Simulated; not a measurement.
# F6CrGe, r2SCAN: a self-consistent calculation at fixed positions

Program: an electronic-structure code (development build), plane waves with its own PAW datasets. The cell is a known structure type with other elements put in, then strained and with its atoms displaced. It was generated, and needn't be a real material.

## Input

Lengths are in Å, energies in eV and positions fractional. Keys for the starting density, mixing and convergence are left out.

```yaml
crystal:
  lattice:
    - [5.052682, -0.026538, 0.053829]
    - [-2.549323, 4.356444, -0.03303]
    - [-2.486121, 1.454712, 4.516066]
  atoms:
    - { symbol: F, position: [0.410842, 0.98627, 0.239332] }
    - { symbol: F, position: [0.036579, 0.187587, 0.246819] }
    - { symbol: F, position: [0.803641, 0.568416, 0.222886] }
    - { symbol: F, position: [0.524598, 0.995411, 0.699993] }
    - { symbol: F, position: [0.983802, 0.800976, 0.752144] }
    - { symbol: F, position: [0.179742, 0.421074, 0.751489] }
    - { symbol: Cr, position: [0.511841, 0.504875, 0.51375] }
    - { symbol: Ge, position: [0.017722, 0.033083, 0.988809] }
kpoints:
  mp_grid: { grid: [4, 4, 4], shift: [0.5, 0.5, 0.0] }
magnetization:
  spin_polarized: false
scf:
  occupations: { method: fermi_dirac }
  lower_state_search: "off"
hamiltonian:
  pseudopotentials: { kind: paw }
  xc: r2scan
basis:
  ecutwfc: 500
```

## Result

- Free energy: -12541.5716 eV per cell, -1567.6964 eV per atom (its zero depends on the PAW datasets)
- Energy extrapolated to zero smearing: -12541.5364 eV per cell
- Valence electrons: 70
- k-points at the start of the run: 32
- Spin: not polarised

Electrons near each atom are the smooth valence density's integral over a sphere (radii in Å: F 0.96, Cr 1.40, Ge 1.40). The spheres may overlap, only waves up to 11 Å⁻¹ are summed, and the values aren't ionic charges.

| Atom | Electrons |
|---|---|
| F 1 | 6.72 |
| F 2 | 6.73 |
| F 3 | 6.66 |
| F 4 | 6.64 |
| F 5 | 6.69 |
| F 6 | 6.75 |
| Cr 7 | 12.50 |
| Ge 8 | 13.82 |

Long-wave Fourier components of the smooth valence density, as its integral over the cell times exp(-iG·r), in electrons:

| h k l | d, Å | Re | Im |
|---|---|---|---|
| 0 0 1 | 4.544 | -0.21 | 1.52 |
| 1 0 0 | 4.162 | 5.46 | -3.21 |
| 1 -1 -1 | 4.152 | 7.23 | -0.08 |
| 0 1 0 | 4.141 | 5.42 | -1.34 |
| 1 -1 0 | 3.723 | 16.2 | -1.78 |
| 0 1 1 | 3.658 | 12.5 | -2.74 |
| 1 0 -1 | 3.637 | 17.4 | -1.50 |
| 1 0 1 | 2.704 | 23.5 | -1.35 |
| 0 1 -1 | 2.685 | 19.9 | -1.15 |
| 1 -1 -2 | 2.666 | 21.4 | -0.84 |
| 2 -1 -1 | 2.526 | 6.21 | -0.93 |
| 1 -2 -1 | 2.523 | 4.07 | 4.09 |
| 1 1 0 | 2.501 | 1.93 | -6.53 |
| 1 -1 1 | 2.336 | -2.62 | 0.12 |

This state isn't known to be the ground state.
